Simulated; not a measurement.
# As2C6N6, r2SCAN: a self-consistent calculation at fixed positions

Program: an electronic-structure code (development build), plane waves with its own PAW datasets. The cell matches entry 2310572 of the Crystallography Open Database, at 0.989 times its volume per atom.

## Input

Lengths are in Å, energies in eV and positions fractional. Keys for the starting density, mixing and convergence are left out.

```yaml
crystal:
  lattice:
    - [4.578466, 3.437586, 0.0]
    - [4.578466, -3.437586, 0.0]
    - [1.726336, 0.0, -8.718634]
  atoms:
    - { symbol: As, position: [0.2904, 0.2904, 0.7384] }
    - { symbol: As, position: [0.7096, 0.7096, 0.2616] }
    - { symbol: C, position: [0.439, 0.019, 0.638] }
    - { symbol: C, position: [0.981, 0.561, 0.362] }
    - { symbol: "N", position: [0.379, 0.987, 0.051] }
    - { symbol: "N", position: [0.013, 0.621, 0.949] }
    - { symbol: C, position: [0.99, 0.236, 0.745] }
    - { symbol: C, position: [0.764, 0.01, 0.255] }
    - { symbol: "N", position: [0.795, 0.221, 0.755] }
    - { symbol: "N", position: [0.779, 0.205, 0.245] }
    - { symbol: "N", position: [0.515, 0.861, 0.557] }
    - { symbol: "N", position: [0.139, 0.485, 0.443] }
    - { symbol: C, position: [0.348, 0.078, 0.93] }
    - { symbol: C, position: [0.922, 0.652, 0.07] }
kpoints:
  mp_grid: { grid: [4, 4, 2], shift: [0.0, 0.0, 0.5] }
magnetization:
  spin_polarized: false
scf:
  occupations: { method: fermi_dirac, width: 0.0277 }
  lower_state_search: "off"
hamiltonian:
  pseudopotentials: { kind: paw }
  xc: r2scan
basis:
  ecutwfc: 500
```

## Result

- Free energy: -13537.6393 eV per cell, -966.9742 eV per atom (its zero depends on the PAW datasets)
- Energy extrapolated to zero smearing: -13537.6393 eV per cell
- Valence electrons: 84
- k-points at the start of the run: 10
- Spin: not polarised

Electrons near each atom are the smooth valence density's integral over a sphere (radii in Å: As 1.40, C 1.06, N 1.02). The spheres may overlap, only waves up to 11 Å⁻¹ are summed, and the values aren't ionic charges.

| Atom | Electrons |
|---|---|
| As 1 | 14.69 |
| As 2 | 14.69 |
| C 3 | 4.65 |
| C 4 | 4.65 |
| N 5 | 5.32 |
| N 6 | 5.32 |
| C 7 | 4.89 |
| C 8 | 4.89 |
| N 9 | 5.32 |
| N 10 | 5.32 |
| N 11 | 5.18 |
| N 12 | 5.18 |
| C 13 | 4.76 |
| C 14 | 4.76 |

Long-wave Fourier components of the smooth valence density, as its integral over the cell times exp(-iG·r), in electrons:

| h k l | d, Å | Re | Im |
|---|---|---|---|
| 0 0 1 | 8.719 | 0.07 | 0.00 |
| 1 0 0 | 5.460 | -0.02 | 3.69 |
| 0 1 0 | 5.460 | -0.02 | -3.69 |
| 1 0 1 | 4.894 | 31.5 | -4.13 |
| 0 1 1 | 4.894 | 31.5 | 4.13 |
| 1 1 0 | 4.491 | -34.5 | 0.00 |
| 0 1 -1 | 4.399 | -23.1 | -2.49 |
| 1 0 -1 | 4.399 | -23.1 | 2.49 |
| 0 0 2 | 4.359 | -22.1 | 0.00 |
| 1 1 1 | 4.351 | -1.66 | 0.00 |
| 1 1 -1 | 3.710 | 3.54 | 0.00 |
| 0 1 2 | 3.621 | 0.04 | 5.03 |
| 1 0 2 | 3.621 | 0.04 | -5.03 |
| 1 1 2 | 3.485 | -4.71 | 0.00 |

This state isn't known to be the ground state.
